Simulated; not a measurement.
# Au2H8Rb4, PBE: a self-consistent calculation at fixed positions

Program: an electronic-structure code (development build), plane waves with its own PAW datasets. The cell is a known structure type with other elements put in, then strained and with its atoms displaced. It was generated, and needn't be a real material.

## Input

Lengths are in Å, energies in eV and positions fractional. Keys for the starting density, mixing and convergence are left out.

```yaml
crystal:
  lattice:
    - [6.06257, -0.048802, -0.05843]
    - [-0.048802, 6.002857, -0.058992]
    - [-0.085184, -0.086003, 8.602362]
  atoms:
    - { symbol: Au, position: [0.012158, 0.013754, 0.989602] }
    - { symbol: Au, position: [0.501543, 0.489039, 0.49342] }
    - { symbol: H, position: [0.191505, 0.183787, 0.000548] }
    - { symbol: H, position: [0.291602, 0.678689, 0.502223] }
    - { symbol: H, position: [0.761827, 0.795009, 0.992389] }
    - { symbol: H, position: [0.69745, 0.280304, 0.506713] }
    - { symbol: H, position: [0.01614, 0.032789, 0.211039] }
    - { symbol: H, position: [0.513775, 0.509016, 0.69715] }
    - { symbol: H, position: [0.498919, 0.526217, 0.301078] }
    - { symbol: H, position: [0.001701, 0.006819, 0.803173] }
    - { symbol: Rb, position: [0.017427, 0.514187, 0.237718] }
    - { symbol: Rb, position: [0.993389, 0.492924, 0.772219] }
    - { symbol: Rb, position: [0.498921, 0.01515, 0.257127] }
    - { symbol: Rb, position: [0.476738, 0.020907, 0.746131] }
kpoints:
  mp_grid: { grid: [3, 3, 2], shift: [0.0, 0.5, 0.0] }
magnetization:
  spin_polarized: false
scf:
  occupations: { method: fermi_dirac }
  lower_state_search: "off"
hamiltonian:
  pseudopotentials: { kind: paw }
  xc: pbe
basis:
  ecutwfc: 420
```

## Result

- Free energy: -39495.7165 eV per cell, -2821.1226 eV per atom (its zero depends on the PAW datasets)
- Energy extrapolated to zero smearing: -39495.6297 eV per cell
- Valence electrons: 82
- k-points at the start of the run: 10
- Spin: not polarised

Electrons near each atom are the smooth valence density's integral over a sphere (radii in Å: Au 1.40, H 0.66, Rb 1.40). The spheres may overlap, only waves up to 11 Å⁻¹ are summed, and the values aren't ionic charges.

| Atom | Electrons |
|---|---|
| Au 1 | 18.17 |
| Au 2 | 18.09 |
| H 3 | 0.81 |
| H 4 | 0.65 |
| H 5 | 0.58 |
| H 6 | 0.64 |
| H 7 | 0.60 |
| H 8 | 0.64 |
| H 9 | 0.67 |
| H 10 | 0.71 |
| Rb 11 | 7.46 |
| Rb 12 | 7.46 |
| Rb 13 | 7.46 |
| Rb 14 | 7.46 |

Long-wave Fourier components of the smooth valence density, as its integral over the cell times exp(-iG·r), in electrons:

| h k l | d, Å | Re | Im |
|---|---|---|---|
| 0 0 1 | 8.600 | 1.07 | 0.43 |
| 1 0 0 | 6.061 | -0.18 | -2.59 |
| 0 1 0 | 6.001 | -0.02 | -3.87 |
| 1 0 -1 | 5.001 | 35.5 | -2.98 |
| 0 1 -1 | 4.968 | 30.7 | -1.79 |
| 1 0 1 | 4.909 | 34.8 | 0.38 |
| 0 1 1 | 4.876 | 32.5 | 1.47 |
| 1 -1 0 | 4.300 | 10.2 | -2.57 |
| 0 0 2 | 4.300 | 6.93 | 4.24 |
| 1 1 0 | 4.230 | 9.80 | -1.03 |
| 1 -1 1 | 3.847 | 3.36 | 1.85 |
| 1 -1 -1 | 3.846 | 0.99 | 0.80 |
| 1 1 -1 | 3.838 | -6.09 | -3.97 |
| 1 1 1 | 3.754 | -2.04 | -3.42 |

This state isn't known to be the ground state.
